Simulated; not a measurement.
# Zr2W4, PBE: a self-consistent calculation at fixed positions

Program: an electronic-structure code (development build), plane waves with its own PAW datasets. The cell matches entry 1539740 of the Crystallography Open Database, at 0.997 times its volume per atom.

## Input

Lengths are in Å, energies in eV and positions fractional. Keys for the starting density, mixing and convergence are left out.

```yaml
crystal:
  lattice:
    - [0.0, 3.803836, 3.803836]
    - [3.803836, 0.0, 3.803836]
    - [3.803836, 3.803836, 0.0]
  atoms:
    - { symbol: Zr, position: [0.0, 0.0, 0.0] }
    - { symbol: Zr, position: [0.25, 0.25, 0.25] }
    - { symbol: W, position: [0.625, 0.625, 0.625] }
    - { symbol: W, position: [0.125, 0.625, 0.625] }
    - { symbol: W, position: [0.625, 0.625, 0.125] }
    - { symbol: W, position: [0.625, 0.125, 0.625] }
kpoints:
  mp_grid: { grid: [4, 4, 4], shift: [0.0, 0.0, 0.0] }
magnetization:
  spin_polarized: false
scf:
  occupations: { method: fermi_dirac }
  lower_state_search: "off"
hamiltonian:
  pseudopotentials: { kind: paw }
  xc: pbe
basis:
  ecutwfc: 420
```

## Result

- Free energy: -49907.9392 eV per cell, -8317.9899 eV per atom (its zero depends on the PAW datasets)
- Energy extrapolated to zero smearing: -49907.9122 eV per cell
- Valence electrons: 80
- k-points at the start of the run: 8
- Spin: not polarised

Electrons near each atom are the smooth valence density's integral over a sphere (radii in Å: Zr 1.40, W 1.40). The spheres may overlap, only waves up to 11 Å⁻¹ are summed, and the values aren't ionic charges.

| Atom | Electrons |
|---|---|
| Zr 1 | 10.00 |
| Zr 2 | 10.00 |
| W 3 | 12.68 |
| W 4 | 12.68 |
| W 5 | 12.68 |
| W 6 | 12.68 |

Long-wave Fourier components of the smooth valence density, as its integral over the cell times exp(-iG·r), in electrons:

| h k l | d, Å | Re | Im |
|---|---|---|---|
| 0 0 1 | 4.392 | -6.04 | 6.04 |
| 0 1 0 | 4.392 | -6.04 | 6.04 |
| 1 0 0 | 4.392 | -6.04 | 6.04 |
| 1 1 1 | 4.392 | -6.04 | -6.04 |
| 0 1 -1 | 2.690 | 10.3 | 0.00 |
| 1 0 -1 | 2.690 | 10.3 | 0.00 |
| 1 1 2 | 2.690 | 10.3 | 0.00 |
| 1 2 1 | 2.690 | 10.3 | 0.00 |
| 1 -1 0 | 2.690 | 10.3 | 0.00 |
| 2 1 1 | 2.690 | 10.3 | 0.00 |
| 0 1 2 | 2.294 | 11.1 | 11.1 |
| 0 2 1 | 2.294 | 11.1 | 11.1 |
| 1 0 2 | 2.294 | 11.1 | 11.1 |
| 1 1 -1 | 2.294 | 11.1 | -11.1 |

This state isn't known to be the ground state.
